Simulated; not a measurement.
# Al, a composed functional: a self-consistent calculation at fixed positions

Program: an electronic-structure code (development build), plane waves with its own PAW datasets. The cell is a known structure type with other elements put in, then strained and with its atoms displaced. It was generated, and needn't be a real material.

## Input

Lengths are in Å, energies in eV and positions fractional. Keys for the starting density, mixing and convergence are left out.

```yaml
crystal:
  lattice:
    - [-0.021967, 1.948446, 1.947772]
    - [1.817203, 0.047707, 1.878097]
    - [1.888438, 1.950007, -0.023528]
  atoms:
    - { symbol: Al, position: [0.001057, 0.015555, 0.014476] }
kpoints:
  mp_grid: { grid: [5, 6, 5], shift: [0, 0, 0] }
magnetization:
  spin_polarized: false
scf:
  occupations: { method: fermi_dirac, width: 0.0809 }
hamiltonian:
  pseudopotentials: { kind: paw }
  xc:
    exchange: pbe
    correlation: pbe
    exx: { coeff: 0.483, omega: 0.212 }
basis:
  ecutwfc: 420
```

## Result

The hybrid ran on the mesh above. Its free energy and density were then corrected to a 8×8×8 mesh, by adding the change that a PBE run showed between the two meshes.

- Free energy: -538.0580 eV per cell, -538.0580 eV per atom (its zero depends on the PAW datasets)
- Valence electrons: 3
- k-points at the start of the run: 76
- Spin: not polarised

Electrons near each atom are the smooth valence density's integral over a sphere (radii in Å: Al 1.40). The spheres may overlap, only waves up to 11 Å⁻¹ are summed, and the values aren't ionic charges.

| Atom | Electrons |
|---|---|
| Al 1 | 2.50 |

Long-wave Fourier components of the smooth valence density, as its integral over the cell times exp(-iG·r), in electrons:

| h k l | d, Å | Re | Im |
|---|---|---|---|
| 0 0 1 | 2.236 | -0.04 | 0.00 |
| 1 0 0 | 2.232 | -0.04 | 0.00 |
| 1 1 1 | 2.197 | -0.07 | 0.01 |
| 0 1 0 | 2.126 | -0.11 | 0.01 |
| 1 0 1 | 1.924 | -0.19 | 0.02 |
| 1 1 0 | 1.923 | -0.20 | 0.02 |
| 0 1 1 | 1.862 | -0.20 | 0.04 |
| 2 1 1 | 1.377 | -0.07 | 0.01 |
| 1 0 -1 | 1.372 | -0.07 | -0.01 |
| 1 1 2 | 1.356 | -0.06 | 0.02 |
| 0 1 -1 | 1.343 | -0.07 | 0.00 |
| 1 -1 0 | 1.320 | -0.06 | -0.01 |
| 1 2 1 | 1.305 | -0.05 | 0.02 |
| 2 1 0 | 1.177 | -0.03 | 0.00 |

This state isn't known to be the ground state.
